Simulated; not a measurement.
# OsZr, r2SCAN: a self-consistent calculation at fixed positions

Program: an electronic-structure code (development build), plane waves with its own PAW datasets. The cell is a known structure type with other elements put in, then strained and with its atoms displaced. It was generated, and needn't be a real material.

## Input

Lengths are in Å, energies in eV and positions fractional. Keys for the starting density, mixing and convergence are left out.

```yaml
crystal:
  lattice:
    - [3.176233, 0.003219, -0.00249]
    - [0.003219, 3.175229, -0.001856]
    - [-0.00249, -0.001856, 3.161703]
  atoms:
    - { symbol: Os, position: [0.499875, 0.49697, 0.542642] }
    - { symbol: Zr, position: [0.989974, 0.995454, 0.004703] }
kpoints:
  mp_grid: { grid: [6, 6, 6], shift: [0.0, 0.0, 0.0] }
magnetization:
  spin_polarized: false
scf:
  occupations: { method: fermi_dirac, width: 0.0355 }
  lower_state_search: "off"
hamiltonian:
  pseudopotentials: { kind: paw }
  xc: r2scan
basis:
  ecutwfc: 500
```

## Result

- Free energy: -15593.5385 eV per cell, -7796.7692 eV per atom (its zero depends on the PAW datasets)
- Energy extrapolated to zero smearing: -15593.5368 eV per cell
- Valence electrons: 28
- k-points at the start of the run: 112
- Spin: not polarised

Electrons near each atom are the smooth valence density's integral over a sphere (radii in Å: Os 1.40, Zr 1.40). The spheres may overlap, only waves up to 11 Å⁻¹ are summed, and the values aren't ionic charges.

| Atom | Electrons |
|---|---|
| Os 1 | 15.13 |
| Zr 2 | 10.49 |

Long-wave Fourier components of the smooth valence density, as its integral over the cell times exp(-iG·r), in electrons:

| h k l | d, Å | Re | Im |
|---|---|---|---|
| 1 0 0 | 3.176 | -3.33 | 0.40 |
| 0 1 0 | 3.175 | -3.31 | 0.00 |
| 0 0 1 | 3.162 | -2.95 | 2.39 |
| 1 1 0 | 2.248 | 10.1 | 0.48 |
| 1 -1 0 | 2.243 | 10.1 | 0.02 |
| 1 0 -1 | 2.243 | 9.85 | 2.01 |
| 0 1 -1 | 2.242 | 9.83 | 1.99 |
| 0 1 1 | 2.239 | 9.87 | -1.54 |
| 1 0 1 | 2.239 | 9.84 | -1.51 |
| 1 1 -1 | 1.834 | -1.47 | -0.88 |
| 1 1 1 | 1.830 | -1.49 | 1.19 |
| 1 -1 -1 | 1.830 | -1.49 | -0.87 |
| 1 -1 1 | 1.829 | -1.44 | 1.19 |
| 2 0 0 | 1.588 | 4.65 | 0.22 |

This state isn't known to be the ground state.
